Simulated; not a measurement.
# O3CoTb, a composed functional: a self-consistent calculation at fixed positions

Program: an electronic-structure code (development build), plane waves with its own PAW datasets. The cell is a crystal's, with a point defect. It was generated, and needn't be a real material.

## Input

Lengths are in Å, energies in eV and positions fractional. Keys for the starting density, mixing and convergence are left out.

```yaml
crystal:
  lattice:
    - [3.719233, 0.024147, 0.021957]
    - [0.024147, 3.703824, 0.039656]
    - [0.021957, 0.039656, 3.788151]
  atoms:
    - { symbol: O, position: [0.546147, 0.537214, 0.991594] }
    - { symbol: O, position: [0.996486, 0.492863, 0.469649] }
    - { symbol: O, position: [0.436542, 0.002566, 0.463621] }
    - { symbol: Co, position: [0.503403, 0.516884, 0.597735] }
    - { symbol: Tb, position: [0.023439, 0.993121, 0.037722] }
kpoints:
  mp_grid: { grid: [5, 5, 5], shift: [0.0, 0.0, 0.0] }
magnetization:
  spin_polarized: false
scf:
  occupations: { method: cold, width: 0.0122 }
hamiltonian:
  pseudopotentials: { kind: paw }
  xc: { exchange: r2scan, correlation: pbe }
basis:
  ecutwfc: 500
```

## Result

- Free energy: -16788.9796 eV per cell, -3357.7959 eV per atom (its zero depends on the PAW datasets)
- Energy extrapolated to zero smearing: -16788.9796 eV per cell
- Valence electrons: 54
- k-points at the start of the run: 63
- Spin: not polarised

Electrons near each atom are the smooth valence density's integral over a sphere (radii in Å: O 0.95, Co 1.39, Tb 1.40). The spheres may overlap, only waves up to 11 Å⁻¹ are summed, and the values aren't ionic charges.

| Atom | Electrons |
|---|---|
| O 1 | 6.05 |
| O 2 | 5.75 |
| O 3 | 5.76 |
| Co 4 | 18.91 |
| Tb 5 | 16.72 |

Long-wave Fourier components of the smooth valence density, as the integral over the cell of the density times exp(-iG·r), in electrons:

| h k l | d, Å | Re | Im |
|---|---|---|---|
| 0 0 1 | 3.787 | -3.04 | 2.88 |
| 1 0 0 | 3.719 | -4.88 | -2.07 |
| 0 1 0 | 3.703 | -5.15 | 2.90 |
| 0 1 1 | 2.676 | 15.0 | -8.93 |
| 1 0 1 | 2.669 | 14.4 | -8.37 |
| 1 1 0 | 2.641 | 17.5 | -6.49 |
| 1 0 -1 | 2.638 | 16.1 | 10.3 |
| 0 1 -1 | 2.620 | 16.2 | 10.1 |
| 1 -1 0 | 2.607 | 17.9 | -2.77 |
| 1 1 1 | 2.190 | 9.73 | 5.43 |
| 1 -1 -1 | 2.154 | 10.6 | -6.68 |
| 1 1 -1 | 2.143 | 8.75 | -5.42 |
| 1 -1 1 | 2.141 | 8.18 | 4.30 |
| 0 0 2 | 1.894 | 17.4 | -9.27 |

This state isn't known to be the ground state. Spin polarisation was switched off, and a magnetic state may lie much lower.
